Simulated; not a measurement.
# Mg3Au3Y3, r2SCAN: a self-consistent calculation at fixed positions

Program: an electronic-structure code (development build), plane waves with its own PAW datasets. The cell is a known structure type with other elements put in, then strained and with its atoms displaced. It was generated, and needn't be a real material.

## Input

Lengths are in Å, energies in eV and positions fractional. Keys for the starting density, mixing and convergence are left out.

```yaml
crystal:
  lattice:
    - [3.720818, 6.702922, -0.067489]
    - [-3.866192, 6.786853, -0.02754]
    - [-0.0218, -0.02994, 4.159259]
  atoms:
    - { symbol: Mg, position: [0.755925, 0.259508, 0.523946] }
    - { symbol: Mg, position: [0.226291, 0.018405, 0.46972] }
    - { symbol: Mg, position: [0.033687, 0.759784, 0.463104] }
    - { symbol: Au, position: [0.03301, 0.975109, 0.005138] }
    - { symbol: Au, position: [0.358085, 0.317532, 0.516224] }
    - { symbol: Au, position: [0.640392, 0.680842, 0.540973] }
    - { symbol: "Y", position: [0.414943, 0.595176, 0.975178] }
    - { symbol: "Y", position: [0.627909, 0.965517, 0.978213] }
    - { symbol: "Y", position: [0.003706, 0.416925, 0.004981] }
kpoints:
  mp_grid: { grid: [3, 3, 4], shift: [0.5, 0.0, 0.5] }
magnetization:
  spin_polarized: false
scf:
  occupations: { method: fermi_dirac }
  lower_state_search: "off"
hamiltonian:
  pseudopotentials: { kind: paw }
  xc: r2scan
basis:
  ecutwfc: 500
```

## Result

- Free energy: -56854.7877 eV per cell, -6317.1986 eV per atom (its zero depends on the PAW datasets)
- Energy extrapolated to zero smearing: -56854.6639 eV per cell
- Valence electrons: 120
- k-points at the start of the run: 18
- Spin: not polarised

Electrons near each atom are the smooth valence density's integral over a sphere (radii in Å: Mg 1.40, Au 1.40, Y 1.40). The spheres may overlap, only waves up to 11 Å⁻¹ are summed, and the values aren't ionic charges.

| Atom | Electrons |
|---|---|
| Mg 1 | 8.94 |
| Mg 2 | 9.07 |
| Mg 3 | 9.06 |
| Au 4 | 18.03 |
| Au 5 | 17.88 |
| Au 6 | 17.96 |
| Y 7 | 8.81 |
| Y 8 | 8.74 |
| Y 9 | 8.70 |

Long-wave Fourier components of the smooth valence density, as its integral over the cell times exp(-iG·r), in electrons:

| h k l | d, Å | Re | Im |
|---|---|---|---|
| 1 1 0 | 6.743 | 7.30 | -2.13 |
| 0 1 0 | 6.674 | 5.16 | 4.11 |
| 1 0 0 | 6.550 | 0.62 | -3.76 |
| 0 0 1 | 4.159 | -16.9 | 4.47 |
| 1 2 0 | 3.905 | 25.1 | 1.11 |
| 2 1 0 | 3.831 | 27.3 | -2.42 |
| 1 -1 0 | 3.793 | 26.9 | -5.54 |
| 1 1 -1 | 3.563 | 9.17 | 1.72 |
| 1 0 -1 | 3.537 | 22.4 | 7.17 |
| 0 1 1 | 3.533 | 12.4 | 1.29 |
| 0 1 -1 | 3.526 | 12.1 | 9.03 |
| 1 1 1 | 3.517 | 12.5 | -1.30 |
| 1 0 1 | 3.485 | 12.8 | -6.72 |
| 2 2 0 | 3.372 | 1.80 | -0.92 |

This state isn't known to be the ground state.
